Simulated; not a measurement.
# Br3Pt7P4, PBE: a self-consistent calculation at fixed positions

Program: an electronic-structure code (development build), plane waves with its own PAW datasets. The cell is a known structure type with other elements put in, at an estimated volume. It was generated, and needn't be a real material.

## Input

Lengths are in Å, energies in eV and positions fractional. Keys for the starting density, mixing and convergence are left out.

```yaml
crystal:
  lattice:
    - [0.0, 4.055618, 0.0]
    - [7.782649, -2.027809, 0.0]
    - [-2.206422, 2.027809, -7.714588]
  atoms:
    - { symbol: Br, position: [0.68046, 0.67724, 0.31632] }
    - { symbol: Br, position: [0.31954, 0.32276, 0.68368] }
    - { symbol: Br, position: [0.0, 0.0, 0.0] }
    - { symbol: Pt, position: [0.50957, 0.28296, 0.26382] }
    - { symbol: Pt, position: [0.49043, 0.71704, 0.73618] }
    - { symbol: Pt, position: [0.30562, 0.9714, 0.36016] }
    - { symbol: Pt, position: [0.69438, 0.0286, 0.63984] }
    - { symbol: Pt, position: [0.1664, 0.42037, 0.08757] }
    - { symbol: Pt, position: [0.8336, 0.57963, 0.91243] }
    - { symbol: Pt, position: [0.0, 0.5, 0.5] }
    - { symbol: P, position: [0.34016, 0.74452, 0.0642] }
    - { symbol: P, position: [0.65984, 0.25548, 0.9358] }
    - { symbol: P, position: [0.10537, 0.81874, 0.608] }
    - { symbol: P, position: [0.89463, 0.18126, 0.392] }
kpoints:
  mp_grid: { grid: [5, 3, 3], shift: [0.0, 0.5, 0.5] }
magnetization:
  spin_polarized: false
scf:
  occupations: { method: fermi_dirac }
  lower_state_search: "off"
hamiltonian:
  pseudopotentials: { kind: paw }
  xc: pbe
basis:
  ecutwfc: 420
```

## Result

- Free energy: -99030.9402 eV per cell, -7073.6386 eV per atom (its zero depends on the PAW datasets)
- Energy extrapolated to zero smearing: -99030.8085 eV per cell
- Valence electrons: 167
- k-points at the start of the run: 23
- Spin: not polarised

Electrons near each atom are the smooth valence density's integral over a sphere (radii in Å: Br 1.40, Pt 1.40, P 1.39). The spheres may overlap, only waves up to 11 Å⁻¹ are summed, and the values aren't ionic charges.

| Atom | Electrons |
|---|---|
| Br 1 | 6.02 |
| Br 2 | 6.02 |
| Br 3 | 6.01 |
| Pt 4 | 16.99 |
| Pt 5 | 16.99 |
| Pt 6 | 16.95 |
| Pt 7 | 16.95 |
| Pt 8 | 16.92 |
| Pt 9 | 16.92 |
| Pt 10 | 16.95 |
| P 11 | 4.46 |
| P 12 | 4.46 |
| P 13 | 4.73 |
| P 14 | 4.73 |

Long-wave Fourier components of the smooth valence density, as its integral over the cell times exp(-iG·r), in electrons:

| h k l | d, Å | Re | Im |
|---|---|---|---|
| 0 0 1 | 7.715 | -9.98 | 0.00 |
| 0 1 0 | 7.483 | -15.7 | 0.00 |
| 0 1 -1 | 6.308 | 4.41 | 0.00 |
| 0 1 1 | 4.757 | -45.3 | 0.00 |
| 0 1 -2 | 3.892 | -7.93 | 0.00 |
| 1 0 0 | 3.861 | -6.91 | 0.00 |
| 1 -1 1 | 3.861 | -6.91 | 0.00 |
| 0 0 2 | 3.857 | -2.34 | 0.00 |
| 0 2 -1 | 3.802 | -31.0 | 0.00 |
| 0 2 0 | 3.741 | 18.3 | 0.00 |
| 1 0 1 | 3.731 | -16.2 | 0.00 |
| 1 -1 0 | 3.731 | -16.2 | 0.00 |
| 1 0 -1 | 3.229 | 25.6 | 0.00 |
| 1 -1 2 | 3.229 | 25.6 | 0.00 |

This state isn't known to be the ground state.
